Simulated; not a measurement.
# Ge2PdAu2, a composed functional: a self-consistent calculation at fixed positions

Program: an electronic-structure code (development build), plane waves with its own PAW datasets. The cell is a known structure type with other elements put in, then strained and with its atoms displaced. It was generated, and needn't be a real material.

## Input

Lengths are in Å, energies in eV and positions fractional. Keys for the starting density, mixing and convergence are left out.

```yaml
crystal:
  lattice:
    - [-0.000396, 4.032907, 0.000707]
    - [4.031203, -0.000396, 0.000121]
    - [2.015264, 2.01544, -4.647462]
  atoms:
    - { symbol: Ge, position: [0.34057, 0.391051, 0.245725] }
    - { symbol: Ge, position: [0.61606, 0.594628, 0.738217] }
    - { symbol: Pd, position: [0.025633, 0.004958, 0.982185] }
    - { symbol: Au, position: [0.696383, 0.216822, 0.525293] }
    - { symbol: Au, position: [0.212127, 0.707264, 0.498141] }
kpoints:
  mp_grid: { grid: [5, 5, 4], shift: [0.5, 0.5, 0.0] }
magnetization:
  spin_polarized: false
scf:
  occupations: { method: fermi_dirac }
  lower_state_search: "off"
hamiltonian:
  pseudopotentials: { kind: paw }
  xc:
    exchange: { pbe: { weight: 1.0, kappa: 0.633, mu: 0.137 } }
    correlation: pbe
basis:
  ecutwfc: 420
```

## Result

- Free energy: -41431.8010 eV per cell, -8286.3602 eV per atom (its zero depends on the PAW datasets)
- Energy extrapolated to zero smearing: -41431.7714 eV per cell
- Valence electrons: 84
- k-points at the start of the run: 51
- Spin: not polarised

Electrons near each atom are the smooth valence density's integral over a sphere (radii in Å: Ge 1.40, Pd 1.40, Au 1.40). The spheres may overlap, only waves up to 11 Å⁻¹ are summed, and the values aren't ionic charges.

| Atom | Electrons |
|---|---|
| Ge 1 | 13.88 |
| Ge 2 | 14.16 |
| Pd 3 | 17.18 |
| Au 4 | 18.51 |
| Au 5 | 18.60 |

Long-wave Fourier components of the smooth valence density, as its integral over the cell times exp(-iG·r), in electrons:

| h k l | d, Å | Re | Im |
|---|---|---|---|
| 0 0 1 | 4.648 | -16.1 | 3.88 |
| 1 0 0 | 3.700 | -1.85 | -4.44 |
| 1 0 1 | 3.699 | -3.31 | -3.85 |
| 0 1 0 | 3.699 | -4.61 | -1.40 |
| 0 1 1 | 3.698 | 4.12 | 0.41 |
| 1 -1 0 | 2.851 | 7.11 | -0.89 |
| 1 1 1 | 2.851 | 9.35 | -6.38 |
| 1 0 -1 | 2.458 | 24.9 | -0.62 |
| 0 1 -1 | 2.457 | 19.1 | -1.78 |
| 1 0 2 | 2.457 | 23.3 | 3.65 |
| 0 1 2 | 2.457 | 19.6 | 3.56 |
| 1 -1 -1 | 2.431 | 23.4 | -0.25 |
| 1 1 0 | 2.430 | 26.6 | 7.74 |
| 1 -1 1 | 2.430 | 31.6 | -0.15 |

This state isn't known to be the ground state.
